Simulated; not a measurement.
# O2Pa, a composed functional: a self-consistent calculation at fixed positions

Program: an electronic-structure code (development build), plane waves with its own PAW datasets. The cell is a crystal's, with a point defect. It was generated, and needn't be a real material.

## Input

Lengths are in Å, energies in eV and positions fractional. Keys for the starting density, mixing and convergence are left out.

```yaml
crystal:
  lattice:
    - [-2.612215, -0.013772, 2.578]
    - [2.527686, 0.008693, 2.493471]
    - [0.022465, 5.005247, -0.005079]
  atoms:
    - { symbol: O, position: [0.996483, 0.008863, 0.49768] }
    - { symbol: O, position: [0.488863, 0.491125, 0.003035] }
    - { symbol: Pa, position: [0.993344, 0.002982, 0.98197] }
kpoints:
  mp_grid: { grid: [5, 5, 4], shift: [0.5, 0.5, 0.0] }
magnetization:
  spin_polarized: false
scf:
  occupations: { method: fermi_dirac }
  lower_state_search: "off"
hamiltonian:
  pseudopotentials: { kind: paw }
  xc: { exchange: b88, correlation: pbe }
basis:
  ecutwfc: 420
```

## Result

- Free energy: -14838.8654 eV per cell, -4946.2885 eV per atom (its zero depends on the PAW datasets)
- Energy extrapolated to zero smearing: -14838.7981 eV per cell
- Valence electrons: 25
- k-points at the start of the run: 51
- Spin: not polarised

Electrons near each atom are the smooth valence density's integral over a sphere (radii in Å: O 0.95, Pa 1.40). The spheres may overlap, only waves up to 11 Å⁻¹ are summed, and the values aren't ionic charges.

| Atom | Electrons |
|---|---|
| O 1 | 5.46 |
| O 2 | 5.56 |
| Pa 3 | 9.48 |

Long-wave Fourier components of the smooth valence density, as the integral over the cell of the density times exp(-iG·r), in electrons:

| h k l | d, Å | Re | Im |
|---|---|---|---|
| 0 0 1 | 5.005 | 8.25 | 0.78 |
| 1 0 0 | 3.670 | 6.25 | 0.02 |
| 0 1 0 | 3.550 | 5.95 | -0.67 |
| 1 0 -1 | 2.970 | -4.26 | -0.79 |
| 1 0 1 | 2.949 | -4.32 | 0.35 |
| 0 1 1 | 2.902 | -4.35 | 0.46 |
| 0 1 -1 | 2.889 | -4.35 | -0.62 |
| 1 -1 0 | 2.569 | 11.4 | 0.57 |
| 1 1 0 | 2.535 | 11.2 | 0.45 |
| 0 0 2 | 2.502 | 11.2 | 0.73 |
| 1 -1 -1 | 2.294 | 2.66 | -0.27 |
| 1 -1 1 | 2.277 | 2.58 | 0.13 |
| 1 1 -1 | 2.263 | 2.51 | 0.42 |
| 1 1 1 | 2.260 | 2.50 | 0.81 |

This state isn't known to be the ground state.
